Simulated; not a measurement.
# Hg2Ag4I4S2, PBE: a self-consistent calculation at fixed positions

Program: an electronic-structure code (development build), plane waves with its own PAW datasets. The cell is a crystal's, with a point defect. It was generated, and needn't be a real material. It carries a charge of +1 e.

## Input

Lengths are in Å, energies in eV and positions fractional. Keys for the starting density, mixing and convergence are left out.

```yaml
crystal:
  lattice:
    - [-0.010898, 7.424905, 0.038294]
    - [6.807884, -3.72255, -0.06701]
    - [0.049116, -0.036414, -7.074406]
  atoms:
    - { symbol: Hg, position: [0.035008, 0.977919, 0.102625] }
    - { symbol: Hg, position: [0.963669, 0.979655, 0.595] }
    - { symbol: Ag, position: [0.53221, 0.730571, 0.242515] }
    - { symbol: Ag, position: [0.526699, 0.343653, 0.728057] }
    - { symbol: Ag, position: [0.836299, 0.350837, 0.240153] }
    - { symbol: I, position: [0.191243, 0.654327, 0.721658] }
    - { symbol: Ag, position: [0.404925, 0.276449, 0.316673] }
    - { symbol: I, position: [0.578373, 0.705579, 0.82926] }
    - { symbol: I, position: [0.110683, 0.671219, 0.343026] }
    - { symbol: I, position: [0.865317, 0.297381, 0.839909] }
    - { symbol: S, position: [0.774477, 0.006741, 0.326067] }
    - { symbol: S, position: [0.290474, 0.056672, 0.829116] }
kpoints:
  mp_grid: { grid: [3, 3, 3], shift: [0.5, 0.5, 0.0] }
magnetization:
  spin_polarized: true
scf:
  occupations: { method: fermi_dirac }
hamiltonian:
  pseudopotentials: { kind: paw }
  xc: pbe
total_charge: 1
basis:
  ecutwfc: 420
```

## Result

- Free energy: -89847.8823 eV per cell, -7487.3235 eV per atom (its zero depends on the PAW datasets)
- Energy extrapolated to zero smearing: -89847.7875 eV per cell
- Valence electrons: 195
- k-points at the start of the run: 14
- Spin: collinear, with every site's spin moment under 0.01 μB

Electrons near each atom are the smooth valence density's integral over a sphere (radii in Å: Hg 1.40, Ag 1.40, I 1.40, S 1.32). The spheres may overlap, only waves up to 11 Å⁻¹ are summed, and the values aren't ionic charges.

| Atom | Electrons |
|---|---|
| Hg 1 | 18.47 |
| Hg 2 | 18.48 |
| Ag 3 | 18.15 |
| Ag 4 | 18.16 |
| Ag 5 | 18.07 |
| I 6 | 15.08 |
| Ag 7 | 17.84 |
| I 8 | 15.07 |
| I 9 | 15.16 |
| I 10 | 15.06 |
| S 11 | 5.53 |
| S 12 | 5.30 |

Long-wave Fourier components of the smooth valence density, as the integral over the cell of the density times exp(-iG·r), in electrons:

| h k l | d, Å | Re | Im |
|---|---|---|---|
| 0 0 1 | 7.074 | -3.69 | -5.88 |
| 0 1 0 | 6.802 | -3.57 | 0.13 |
| 1 -1 0 | 6.525 | 11.3 | -3.20 |
| 1 0 0 | 6.509 | 8.59 | 6.42 |
| 0 1 1 | 4.938 | 3.68 | -6.28 |
| 0 1 -1 | 4.869 | 0.51 | 3.05 |
| 1 -1 -1 | 4.834 | -0.48 | 4.64 |
| 1 0 -1 | 4.795 | -1.63 | 14.9 |
| 1 0 1 | 4.784 | -1.05 | 4.77 |
| 1 -1 1 | 4.759 | 0.06 | 9.59 |
| 1 -2 0 | 3.875 | 84.0 | -2.58 |
| 1 1 0 | 3.865 | 48.5 | 0.09 |
| 2 -1 0 | 3.712 | -47.1 | -3.32 |
| 0 0 2 | 3.537 | -71.5 | 9.03 |

This state isn't known to be the ground state.
